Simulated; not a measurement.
# Mn2Co2O8, PBE +U: a self-consistent calculation at fixed positions

Program: an electronic-structure code (development build), plane waves with its own PAW datasets. The cell is a known structure type with other elements put in, at an estimated volume. It was generated, and needn't be a real material.

## Input

Lengths are in Å, energies in eV and positions fractional. Keys for the starting density, mixing and convergence are left out.

```yaml
crystal:
  lattice:
    - [0.0, 3.67650716, 0.0]
    - [5.99979434, -1.83825358, 0.0]
    - [1.93649854, 0.0, -6.10461059]
  atoms:
    - { symbol: Mn, position: [0.1947, 0.3894, 0.2012], spin: 4.5 }
    - { symbol: Mn, position: [0.8053, 0.6106, 0.7988], spin: 4.5 }
    - { symbol: Co, position: [0.1023, 0.2046, 0.7709], spin: 3.0 }
    - { symbol: Co, position: [0.8977, 0.7954, 0.2291], spin: -3.0 }
    - { symbol: O, position: [0.262, 0.524, 0.854] }
    - { symbol: O, position: [0.738, 0.476, 0.146] }
    - { symbol: O, position: [0.362, 0.724, 0.201] }
    - { symbol: O, position: [0.638, 0.276, 0.799] }
    - { symbol: O, position: [0.058, 0.116, 0.131] }
    - { symbol: O, position: [0.942, 0.884, 0.869] }
    - { symbol: O, position: [0.135, 0.27, 0.489] }
    - { symbol: O, position: [0.865, 0.73, 0.511] }
kpoints:
  mp_grid: { grid: [5, 3, 3], shift: [0.0, 0.5, 0.0] }
magnetization:
  spin_polarized: true
scf:
  occupations: { method: gaussian, width: 0.1119 }
hamiltonian:
  pseudopotentials: { kind: paw }
  xc: pbe
  hubbard:
    projectors: all-electron-ortho-atomic
    sites:
      - { species: Co, l: d, u_eff: 4.77 }
      - { species: Mn, l: d, u_eff: 6.13 }
basis:
  ecutwfc: 420
```

## Result

- Free energy: -22568.0367 eV per cell, -1880.6697 eV per atom (its zero depends on the PAW datasets)
- Energy extrapolated to zero smearing: -22568.0184 eV per cell
- Valence electrons: 112
- k-points at the start of the run: 23
- Spin: collinear
- Total spin moment of the cell: about 4.8 μB

Electrons near each atom are the smooth valence density's integral over a sphere (radii in Å: Mn 1.40, Co 1.39, O 0.95). The spheres may overlap, only waves up to 11 Å⁻¹ are summed, and the values aren't ionic charges. The spin moments are the program's own, from other spheres that don't overlap.

| Atom | Electrons | Spin moment, μB |
|---|---|---|
| Mn 1 | 15.70 | 2.87 |
| Mn 2 | 15.71 | 2.80 |
| Co 3 | 17.59 | 2.44 |
| Co 4 | 17.64 | -2.59 |
| O 5 | 5.71 | -0.21 |
| O 6 | 5.71 | -0.24 |
| O 7 | 5.62 | -0.34 |
| O 8 | 5.63 | -0.16 |
| O 9 | 5.66 | -0.37 |
| O 10 | 5.67 | -0.24 |
| O 11 | 5.72 | 0.19 |
| O 12 | 5.70 | -0.42 |

Long-wave Fourier components of the smooth valence density, as its integral over the cell times exp(-iG·r), in electrons:

| h k l | d, Å | Re | Im |
|---|---|---|---|
| 0 0 1 | 6.105 | 18.6 | -0.01 |
| 0 1 0 | 5.719 | -17.4 | 0.00 |
| 0 1 1 | 4.995 | 10.6 | 0.03 |
| 0 1 -1 | 3.658 | -18.7 | 0.03 |
| 1 0 0 | 3.500 | 36.9 | 0.01 |
| 1 -1 0 | 3.500 | 36.9 | -0.01 |
| 1 0 1 | 3.166 | -3.76 | -0.03 |
| 1 -1 -1 | 3.166 | -3.76 | 0.03 |
| 0 1 2 | 3.112 | 5.70 | -0.03 |
| 0 0 2 | 3.052 | -42.0 | 0.00 |
| 0 2 1 | 2.955 | 35.1 | 0.03 |
| 1 0 -1 | 2.922 | 7.88 | 0.03 |
| 1 -1 1 | 2.922 | 7.88 | -0.03 |
| 0 2 0 | 2.860 | -23.9 | 0.06 |

This state isn't known to be the ground state.
